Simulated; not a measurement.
# Cs2Zr2Cu2Se6, a composed functional: a self-consistent calculation at fixed positions

Program: an electronic-structure code (development build), plane waves with its own PAW datasets. The cell matches entry 4320319 of the Crystallography Open Database, at 0.971 times its volume per atom.

## Input

Lengths are in Å, energies in eV and positions fractional. Keys for the starting density, mixing and convergence are left out.

```yaml
crystal:
  lattice:
    - [3.864305, 0.0, 0.0]
    - [1.932152, -7.841975, 0.0]
    - [0.0, 0.0, -10.113727]
  atoms:
    - { symbol: Cs, position: [0.74457, 0.51086, 0.75] }
    - { symbol: Cs, position: [0.25543, 0.48914, 0.25] }
    - { symbol: Zr, position: [0.0, 0.0, 0.0] }
    - { symbol: Zr, position: [0.0, 0.0, 0.5] }
    - { symbol: Cu, position: [0.46521, 0.06958, 0.75] }
    - { symbol: Cu, position: [0.53479, 0.93042, 0.25] }
    - { symbol: Se, position: [0.38538, 0.22924, 0.9511] }
    - { symbol: Se, position: [0.61462, 0.77076, 0.4511] }
    - { symbol: Se, position: [0.61462, 0.77076, 0.0489] }
    - { symbol: Se, position: [0.38538, 0.22924, 0.5489] }
    - { symbol: Se, position: [0.05833, 0.88334, 0.75] }
    - { symbol: Se, position: [0.94167, 0.11666, 0.25] }
kpoints:
  mp_grid: { grid: [5, 3, 2], shift: [0.5, 0.0, 0.0] }
magnetization:
  spin_polarized: false
scf:
  occupations: { method: fermi_dirac }
  lower_state_search: "off"
hamiltonian:
  pseudopotentials: { kind: paw }
  xc: { exchange: r2scan, correlation: pbe }
basis:
  ecutwfc: 500
```

## Result

- Free energy: -65903.7033 eV per cell, -5491.9753 eV per atom (its zero depends on the PAW datasets)
- Energy extrapolated to zero smearing: -65903.7024 eV per cell
- Valence electrons: 176
- k-points at the start of the run: 16
- Spin: not polarised

Electrons near each atom are the smooth valence density's integral over a sphere (radii in Å: Cs 1.40, Zr 1.40, Cu 1.40, Se 1.40). The spheres may overlap, only waves up to 11 Å⁻¹ are summed, and the values aren't ionic charges.

| Atom | Electrons |
|---|---|
| Cs 1 | 6.72 |
| Cs 2 | 6.72 |
| Zr 3 | 9.92 |
| Zr 4 | 9.92 |
| Cu 5 | 18.76 |
| Cu 6 | 18.76 |
| Se 7 | 15.24 |
| Se 8 | 15.24 |
| Se 9 | 15.24 |
| Se 10 | 15.24 |
| Se 11 | 15.32 |
| Se 12 | 15.32 |

Long-wave Fourier components of the smooth valence density, as its integral over the cell times exp(-iG·r), in electrons:

| h k l | d, Å | Re | Im |
|---|---|---|---|
| 0 1 0 | 7.842 | 69.3 | 0.00 |
| 0 1 1 | 6.197 | 12.1 | 0.00 |
| 0 1 -1 | 6.197 | -12.1 | 0.00 |
| 0 0 2 | 5.057 | -10.5 | 0.00 |
| 0 1 2 | 4.250 | -17.8 | 0.00 |
| 0 1 -2 | 4.250 | -17.8 | 0.00 |
| 0 2 0 | 3.921 | -1.82 | 0.00 |
| 1 0 0 | 3.752 | -31.0 | 0.00 |
| 1 1 0 | 3.752 | -31.0 | 0.00 |
| 0 2 1 | 3.656 | 4.67 | 0.00 |
| 0 2 -1 | 3.656 | -4.67 | 0.00 |
| 1 0 1 | 3.518 | 17.1 | 0.00 |
| 1 0 -1 | 3.518 | -17.1 | 0.00 |
| 1 1 1 | 3.518 | -17.1 | 0.00 |

This state isn't known to be the ground state.
